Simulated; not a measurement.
# F6CsSn, PBE: a self-consistent calculation at fixed positions

Program: an electronic-structure code (development build), plane waves with its own PAW datasets. The cell is a known structure type with other elements put in, at an estimated volume. It was generated, and needn't be a real material.

## Input

Lengths are in Å, energies in eV and positions fractional. Keys for the starting density, mixing and convergence are left out.

```yaml
crystal:
  lattice:
    - [4.934882, 0.0, 0.0]
    - [-0.586874, 4.899862, 0.0]
    - [-0.586874, -0.661363, 4.855022]
  atoms:
    - { symbol: F, position: [0.272, 0.272, 0.861] }
    - { symbol: F, position: [0.861, 0.272, 0.272] }
    - { symbol: F, position: [0.272, 0.861, 0.272] }
    - { symbol: F, position: [0.728, 0.728, 0.139] }
    - { symbol: F, position: [0.728, 0.139, 0.728] }
    - { symbol: F, position: [0.139, 0.728, 0.728] }
    - { symbol: Cs, position: [0.5, 0.5, 0.5] }
    - { symbol: Sn, position: [0.0, 0.0, 0.0] }
kpoints:
  mp_grid: { grid: [4, 4, 4], shift: [0.0, 0.0, 0.0] }
magnetization:
  spin_polarized: false
scf:
  occupations: { method: cold, width: 0.0306 }
  lower_state_search: "off"
hamiltonian:
  pseudopotentials: { kind: paw }
  xc: pbe
basis:
  ecutwfc: 420
```

## Result

- Free energy: -16544.3226 eV per cell, -2068.0403 eV per atom (its zero depends on the PAW datasets)
- Energy extrapolated to zero smearing: -16544.3219 eV per cell
- Valence electrons: 65
- k-points at the start of the run: 13
- Spin: not polarised

Electrons near each atom are the smooth valence density's integral over a sphere (radii in Å: F 0.96, Cs 1.40, Sn 1.40). The spheres may overlap, only waves up to 11 Å⁻¹ are summed, and the values aren't ionic charges.

| Atom | Electrons |
|---|---|
| F 1 | 6.67 |
| F 2 | 6.67 |
| F 3 | 6.67 |
| F 4 | 6.67 |
| F 5 | 6.67 |
| F 6 | 6.67 |
| Cs 7 | 6.69 |
| Sn 8 | 12.63 |

Long-wave Fourier components of the smooth valence density, as its integral over the cell times exp(-iG·r), in electrons:

| h k l | d, Å | Re | Im |
|---|---|---|---|
| 0 0 1 | 4.855 | 9.71 | 0.00 |
| 0 1 0 | 4.855 | 9.71 | 0.00 |
| 1 0 0 | 4.855 | 9.71 | 0.00 |
| 1 -1 0 | 3.691 | 5.04 | 0.00 |
| 0 1 -1 | 3.691 | 5.04 | 0.00 |
| 1 0 -1 | 3.691 | 5.04 | 0.00 |
| 0 1 1 | 3.222 | 16.1 | 0.00 |
| 1 0 1 | 3.222 | 16.1 | 0.00 |
| 1 1 0 | 3.222 | 16.1 | 0.00 |
| 1 1 -1 | 2.938 | 14.5 | 0.00 |
| 1 -1 1 | 2.938 | 14.5 | 0.00 |
| 1 -1 -1 | 2.938 | 14.5 | 0.00 |
| 1 1 1 | 2.487 | -18.9 | 0.00 |
| 0 0 2 | 2.428 | -11.6 | 0.00 |

This state isn't known to be the ground state.
